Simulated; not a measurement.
# La2GeBO6, LDA: a self-consistent calculation at fixed positions

Program: an electronic-structure code (development build), plane waves with its own PAW datasets. The cell is a known structure type with other elements put in, at an estimated volume. It was generated, and needn't be a real material.

## Input

Lengths are in Å, energies in eV and positions fractional. Keys for the starting density, mixing and convergence are left out.

```yaml
crystal:
  lattice:
    - [2.726388, 1.574079, 4.395032]
    - [-2.726388, 1.574079, 4.395032]
    - [0.0, -3.148159, 4.395032]
  atoms:
    - { symbol: La, position: [0.752, 0.752, 0.752] }
    - { symbol: Ge, position: [0.503, 0.503, 0.503] }
    - { symbol: B, position: [0.0, 0.0, 0.0] }
    - { symbol: O, position: [0.69, 0.255, 0.789] }
    - { symbol: O, position: [0.789, 0.69, 0.255] }
    - { symbol: O, position: [0.255, 0.789, 0.69] }
    - { symbol: O, position: [0.208, 0.324, 0.735] }
    - { symbol: O, position: [0.735, 0.208, 0.324] }
    - { symbol: O, position: [0.324, 0.735, 0.208] }
    - { symbol: La, position: [0.248, 0.248, 0.248] }
kpoints:
  mp_grid: { grid: [4, 4, 4], shift: [0.5, 0.5, 0.5] }
magnetization:
  spin_polarized: false
scf:
  occupations: { method: fermi_dirac }
  lower_state_search: "off"
hamiltonian:
  pseudopotentials: { kind: paw }
  xc: lda
basis:
  ecutwfc: 420
```

## Result

- Free energy: -19855.7736 eV per cell, -1985.5774 eV per atom (its zero depends on the PAW datasets)
- Energy extrapolated to zero smearing: -19855.7475 eV per cell
- Valence electrons: 75
- k-points at the start of the run: 12
- Spin: not polarised

Electrons near each atom are the smooth valence density's integral over a sphere (radii in Å: La 1.40, Ge 1.40, B 1.15, O 0.95). The spheres may overlap, only waves up to 11 Å⁻¹ are summed, and the values aren't ionic charges.

| Atom | Electrons |
|---|---|
| La 1 | 8.21 |
| Ge 2 | 15.30 |
| B 3 | 2.16 |
| O 4 | 5.71 |
| O 5 | 5.71 |
| O 6 | 5.71 |
| O 7 | 5.70 |
| O 8 | 5.70 |
| O 9 | 5.70 |
| La 10 | 8.17 |

Long-wave Fourier components of the smooth valence density, as its integral over the cell times exp(-iG·r), in electrons:

| h k l | d, Å | Re | Im |
|---|---|---|---|
| 0 1 0 | 4.446 | -11.6 | 0.41 |
| 1 0 0 | 4.446 | -11.6 | 0.41 |
| 0 0 1 | 4.446 | -11.6 | 0.41 |
| 1 1 1 | 4.395 | -13.2 | 0.59 |
| 1 1 0 | 3.839 | 10.1 | 0.21 |
| 0 1 1 | 3.839 | 10.1 | 0.21 |
| 1 0 1 | 3.839 | 10.1 | 0.21 |
| 0 1 -1 | 2.726 | 7.55 | 0.73 |
| 1 0 -1 | 2.726 | 7.55 | -0.73 |
| 1 -1 0 | 2.726 | 7.55 | 0.73 |
| 1 2 1 | 2.703 | 9.36 | -0.17 |
| 2 1 1 | 2.703 | 9.36 | -0.17 |
| 1 1 2 | 2.703 | 9.36 | -0.17 |
| 1 1 -1 | 2.324 | -6.53 | -0.46 |

This state isn't known to be the ground state.
